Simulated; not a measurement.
# I2As2Zn, PBE: a self-consistent calculation at fixed positions

Program: an electronic-structure code (development build), plane waves with its own PAW datasets. The cell is a known structure type with other elements put in, at an estimated volume. It was generated, and needn't be a real material.

## Input

Lengths are in Å, energies in eV and positions fractional. Keys for the starting density, mixing and convergence are left out.

```yaml
crystal:
  lattice:
    - [4.957839, 0.0, 0.0]
    - [-2.47892, 4.293617, 0.0]
    - [0.0, 0.0, 7.948992]
  atoms:
    - { symbol: I, position: [0.3333, 0.6667, 0.36944] }
    - { symbol: I, position: [0.6667, 0.3333, 0.63056] }
    - { symbol: As, position: [0.3333, 0.6667, 0.76793] }
    - { symbol: As, position: [0.6667, 0.3333, 0.23207] }
    - { symbol: Zn, position: [0.0, 0.0, 0.0] }
kpoints:
  mp_grid: { grid: [4, 4, 3], shift: [0.0, 0.0, 0.0] }
magnetization:
  spin_polarized: false
scf:
  occupations: { method: fermi_dirac }
  lower_state_search: "off"
hamiltonian:
  pseudopotentials: { kind: paw }
  xc: pbe
basis:
  ecutwfc: 420
```

## Result

- Free energy: -28053.1790 eV per cell, -5610.6358 eV per atom (its zero depends on the PAW datasets)
- Energy extrapolated to zero smearing: -28053.0831 eV per cell
- Valence electrons: 76
- k-points at the start of the run: 17
- Spin: not polarised

Electrons near each atom are the smooth valence density's integral over a sphere (radii in Å: I 1.40, As 1.40, Zn 1.40). The spheres may overlap, only waves up to 11 Å⁻¹ are summed, and the values aren't ionic charges.

| Atom | Electrons |
|---|---|
| I 1 | 14.96 |
| I 2 | 14.96 |
| As 3 | 13.53 |
| As 4 | 13.53 |
| Zn 5 | 10.74 |

Long-wave Fourier components of the smooth valence density, as its integral over the cell times exp(-iG·r), in electrons:

| h k l | d, Å | Re | Im |
|---|---|---|---|
| 0 0 1 | 7.949 | -6.80 | 0.00 |
| 0 1 0 | 4.294 | -15.0 | 0.00 |
| 1 0 0 | 4.294 | -15.0 | 0.00 |
| 1 -1 0 | 4.294 | -15.0 | 0.00 |
| 0 0 2 | 3.974 | -14.7 | 0.00 |
| 0 1 1 | 3.778 | 11.8 | 0.00 |
| 0 1 -1 | 3.778 | 20.6 | 0.00 |
| 1 0 1 | 3.778 | 20.6 | 0.00 |
| 1 0 -1 | 3.778 | 11.8 | 0.00 |
| 1 -1 1 | 3.778 | 11.8 | 0.00 |
| 1 -1 -1 | 3.778 | 20.6 | 0.00 |
| 0 1 2 | 2.917 | -2.25 | 0.00 |
| 0 1 -2 | 2.917 | 39.1 | 0.00 |
| 1 0 2 | 2.917 | 39.1 | 0.00 |

This state isn't known to be the ground state.
